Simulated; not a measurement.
# Eu4Sn4Cd4, PBE: a self-consistent calculation at fixed positions

Program: an electronic-structure code (development build), plane waves with its own PAW datasets. The cell is a known structure type with other elements put in, at an estimated volume. It was generated, and needn't be a real material.

## Input

Lengths are in Å, energies in eV and positions fractional. Keys for the starting density, mixing and convergence are left out.

```yaml
crystal:
  lattice:
    - [8.368118, 0.0, 0.0]
    - [0.0, 5.021658, 0.0]
    - [0.0, 0.0, 9.056931]
  atoms:
    - { symbol: Eu, position: [0.01061, 0.25, 0.69129] }
    - { symbol: Eu, position: [0.48939, 0.75, 0.19129] }
    - { symbol: Eu, position: [0.51061, 0.25, 0.80871] }
    - { symbol: Eu, position: [0.98939, 0.75, 0.30871] }
    - { symbol: Sn, position: [0.27654, 0.25, 0.39392] }
    - { symbol: Sn, position: [0.22346, 0.75, 0.89392] }
    - { symbol: Sn, position: [0.77654, 0.25, 0.10608] }
    - { symbol: Sn, position: [0.72346, 0.75, 0.60608] }
    - { symbol: Cd, position: [0.15234, 0.25, 0.06949] }
    - { symbol: Cd, position: [0.34766, 0.75, 0.56949] }
    - { symbol: Cd, position: [0.65234, 0.25, 0.43051] }
    - { symbol: Cd, position: [0.84766, 0.75, 0.93051] }
kpoints:
  mp_grid: { grid: [2, 4, 2], shift: [0.0, 0.0, 0.5] }
magnetization:
  spin_polarized: false
scf:
  occupations: { method: fermi_dirac }
  lower_state_search: "off"
hamiltonian:
  pseudopotentials: { kind: paw }
  xc: pbe
basis:
  ecutwfc: 420
```

## Result

- Free energy: -92159.0761 eV per cell, -7679.9230 eV per atom (its zero depends on the PAW datasets)
- Energy extrapolated to zero smearing: -92157.1898 eV per cell
- Valence electrons: 204
- k-points at the start of the run: 6
- Spin: not polarised

Electrons near each atom are the smooth valence density's integral over a sphere (radii in Å: Eu 1.40, Sn 1.40, Cd 1.40). The spheres may overlap, only waves up to 11 Å⁻¹ are summed, and the values aren't ionic charges.

| Atom | Electrons |
|---|---|
| Eu 1 | 14.65 |
| Eu 2 | 14.65 |
| Eu 3 | 14.65 |
| Eu 4 | 14.65 |
| Sn 5 | 12.21 |
| Sn 6 | 12.21 |
| Sn 7 | 12.21 |
| Sn 8 | 12.21 |
| Cd 9 | 18.68 |
| Cd 10 | 18.68 |
| Cd 11 | 18.68 |
| Cd 12 | 18.68 |

Long-wave Fourier components of the smooth valence density, as the integral over the cell of the density times exp(-iG·r), in electrons:

| h k l | d, Å | Re | Im |
|---|---|---|---|
| 1 0 1 | 6.146 | 23.1 | 0.00 |
| 1 0 -1 | 6.146 | 23.1 | 0.00 |
| 0 0 2 | 4.529 | 15.0 | 0.00 |
| 0 1 1 | 4.392 | -7.39 | 0.00 |
| 0 1 -1 | 4.392 | 7.39 | 0.00 |
| 2 0 0 | 4.184 | -12.5 | 0.00 |
| 1 0 2 | 3.983 | -2.93 | 0.00 |
| 1 0 -2 | 3.983 | 2.93 | 0.00 |
| 1 1 1 | 3.889 | -14.2 | 0.00 |
| 1 1 -1 | 3.889 | -14.2 | 0.00 |
| 1 -1 1 | 3.889 | 14.2 | 0.00 |
| 1 -1 -1 | 3.889 | 14.2 | 0.00 |
| 2 0 1 | 3.798 | -10.9 | 0.00 |
| 2 0 -1 | 3.798 | 10.9 | 0.00 |

This state isn't known to be the ground state. Spin polarisation was switched off, and a magnetic state may lie much lower.
